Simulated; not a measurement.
# CrF6Mg, r2SCAN +U with spin-orbit coupling: a self-consistent calculation at fixed positions

Program: an electronic-structure code (development build), plane waves with its own PAW datasets. The cell is strained, with displaced atoms. It was generated, and needn't be a real material.

## Input

Lengths are in Å, energies in eV and positions fractional. Keys for the starting density, mixing and convergence are left out.

```yaml
crystal:
  lattice:
    - [5.024171, 0.012354, 0.008193]
    - [-2.501387, 4.342034, -0.002281]
    - [-8.2e-05, -2.897, 4.318402]
  atoms:
    - { symbol: Cr, position: [0.994739, 0.992775, 0.01392], spin: 3, spin_axis: [0.79427, -0.55969, -0.23639] }
    - { symbol: F, position: [0.25259, 0.91171, 0.77354] }
    - { symbol: F, position: [0.850202, 0.091127, 0.745501] }
    - { symbol: F, position: [0.664562, 0.530021, 0.781425] }
    - { symbol: F, position: [0.729287, 0.098381, 0.226196] }
    - { symbol: F, position: [0.124807, 0.888196, 0.227931] }
    - { symbol: F, position: [0.348111, 0.48857, 0.248761] }
    - { symbol: Mg, position: [0.522769, 0.012212, 0.506549] }
kpoints:
  mp_grid: { grid: [4, 5, 4], shift: [0.5, 0.5, 0.0] }
magnetization:
  noncollinear: true
  spin_orbit: true
scf:
  occupations: { method: fermi_dirac, width: 0.0377 }
hamiltonian:
  pseudopotentials: { kind: paw_fr }
  xc: r2scan
  hubbard:
    projectors: all-electron-ortho-atomic
    sites: [{ species: Cr, l: d, u_eff: 1.43 }]
basis:
  ecutwfc: 500
```

## Result

- Free energy: -10172.6557 eV per cell, -1271.5820 eV per atom (its zero depends on the PAW datasets)
- Energy extrapolated to zero smearing: -10172.6557 eV per cell
- Valence electrons: 66
- k-points at the start of the run: 80
- Spin: spinor wavefunctions
- Total spin moment of the cell: about (1.6, -1.1, -0.5) μB

Electrons near each atom are the smooth valence density's integral over a sphere (radii in Å: Cr 1.40, F 0.96, Mg 1.40). The spheres may overlap, only waves up to 11 Å⁻¹ are summed, and the values aren't ionic charges. The spin moments are the program's own, under a smooth weight round each atom that overlaps its neighbours', so an atom can show some of a neighbour's spin and they needn't add up to the total.

| Atom | Electrons | Spin moment (x, y, z), μB |
|---|---|---|
| Cr 1 | 15.39 | 1.42, -1.00, -0.42 |
| F 2 | 6.78 | 0.13, -0.09, -0.04 |
| F 3 | 6.79 | 0.06, -0.04, -0.02 |
| F 4 | 6.81 | 0.14, -0.10, -0.04 |
| F 5 | 6.80 | 0.14, -0.10, -0.04 |
| F 6 | 6.81 | 0.17, -0.12, -0.05 |
| F 7 | 6.77 | 0.09, -0.06, -0.03 |
| Mg 8 | 10.26 | 0.00, 0.00, 0.00 |

Eigenvalues of the Hubbard occupation matrices (spin and orbital together):

- Cr 1 3d: 0.14 0.15 0.18 0.27 0.28 0.29 0.31 0.34 0.96 0.96

Long-wave Fourier components of the smooth valence density, as its integral over the cell times exp(-iG·r), in electrons:

| h k l | d, Å | Re | Im |
|---|---|---|---|
| 0 0 1 | 4.320 | 6.63 | -0.62 |
| 1 0 0 | 4.136 | 3.16 | 2.37 |
| 0 1 -1 | 4.121 | 4.52 | 1.45 |
| 1 -1 0 | 4.113 | 4.04 | -0.02 |
| 0 1 0 | 3.612 | 25.2 | 0.85 |
| 1 0 -1 | 3.612 | 24.2 | 0.15 |
| 1 -1 1 | 3.611 | 23.7 | -3.02 |
| 1 0 1 | 2.604 | 8.51 | -1.07 |
| 0 1 -2 | 2.597 | 9.56 | 4.32 |
| 1 -1 -1 | 2.593 | 9.20 | -1.83 |
| 1 1 -1 | 2.516 | 0.88 | 0.13 |
| 2 -1 0 | 2.512 | 2.96 | -3.01 |
| 1 -2 1 | 2.506 | 0.34 | -1.35 |
| 1 -1 2 | 2.228 | 2.52 | 0.60 |

This state isn't known to be the ground state.
